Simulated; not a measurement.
# ReBr6K2, r2SCAN: a self-consistent calculation at fixed positions

Program: an electronic-structure code (development build), plane waves with its own PAW datasets. The cell is strained, with displaced atoms. It was generated, and needn't be a real material.

## Input

Lengths are in Å, energies in eV and positions fractional. Keys for the starting density, mixing and convergence are left out.

```yaml
crystal:
  lattice:
    - [-0.018711, 5.031516, 5.206784]
    - [5.342045, -0.234379, 5.422452]
    - [5.215601, 5.120741, -0.107935]
  atoms:
    - { symbol: Re, position: [0.002921, 0.998436, 0.999932] }
    - { symbol: Br, position: [0.752566, 0.242839, 0.246027] }
    - { symbol: Br, position: [0.238441, 0.757332, 0.24099] }
    - { symbol: Br, position: [0.239181, 0.763658, 0.756308] }
    - { symbol: Br, position: [0.762073, 0.241617, 0.761213] }
    - { symbol: Br, position: [0.239197, 0.239402, 0.763654] }
    - { symbol: Br, position: [0.763952, 0.762422, 0.241602] }
    - { symbol: K, position: [0.24945, 0.245981, 0.253357] }
    - { symbol: K, position: [0.750085, 0.74519, 0.749208] }
kpoints:
  mp_grid: { grid: [3, 3, 3], shift: [0.0, 0.5, 0.0] }
magnetization:
  spin_polarized: false
scf:
  occupations: { method: fermi_dirac }
  lower_state_search: "off"
hamiltonian:
  pseudopotentials: { kind: paw }
  xc: r2scan
basis:
  ecutwfc: 500
```

## Result

- Free energy: -30732.3216 eV per cell, -3414.7024 eV per atom (its zero depends on the PAW datasets)
- Energy extrapolated to zero smearing: -30732.1611 eV per cell
- Valence electrons: 75
- k-points at the start of the run: 14
- Spin: not polarised

Electrons near each atom are the smooth valence density's integral over a sphere (radii in Å: Re 1.40, Br 1.40, K 1.40). The spheres may overlap, only waves up to 11 Å⁻¹ are summed, and the values aren't ionic charges.

| Atom | Electrons |
|---|---|
| Re 1 | 13.42 |
| Br 2 | 6.10 |
| Br 3 | 6.14 |
| Br 4 | 6.12 |
| Br 5 | 6.13 |
| Br 6 | 6.11 |
| Br 7 | 6.11 |
| K 8 | 7.78 |
| K 9 | 7.78 |

Long-wave Fourier components of the smooth valence density, as the integral over the cell of the density times exp(-iG·r), in electrons:

| h k l | d, Å | Re | Im |
|---|---|---|---|
| 0 1 0 | 6.321 | 14.9 | 0.08 |
| 0 0 1 | 6.122 | 14.3 | -0.03 |
| 1 0 0 | 5.988 | 14.8 | -0.20 |
| 1 1 1 | 5.955 | 15.2 | -0.14 |
| 1 1 0 | 5.360 | 8.63 | -0.28 |
| 0 1 1 | 5.286 | 8.48 | -0.14 |
| 1 0 1 | 5.185 | 8.47 | -0.12 |
| 0 1 -1 | 3.845 | 13.9 | 0.25 |
| 1 2 1 | 3.800 | 13.8 | 1.08 |
| 1 -1 0 | 3.752 | 13.8 | -0.96 |
| 1 0 -1 | 3.729 | 13.7 | -0.35 |
| 1 1 2 | 3.653 | 13.6 | -0.12 |
| 2 1 1 | 3.618 | 13.7 | 0.56 |
| 1 2 0 | 3.301 | 8.23 | 0.04 |

This state isn't known to be the ground state.
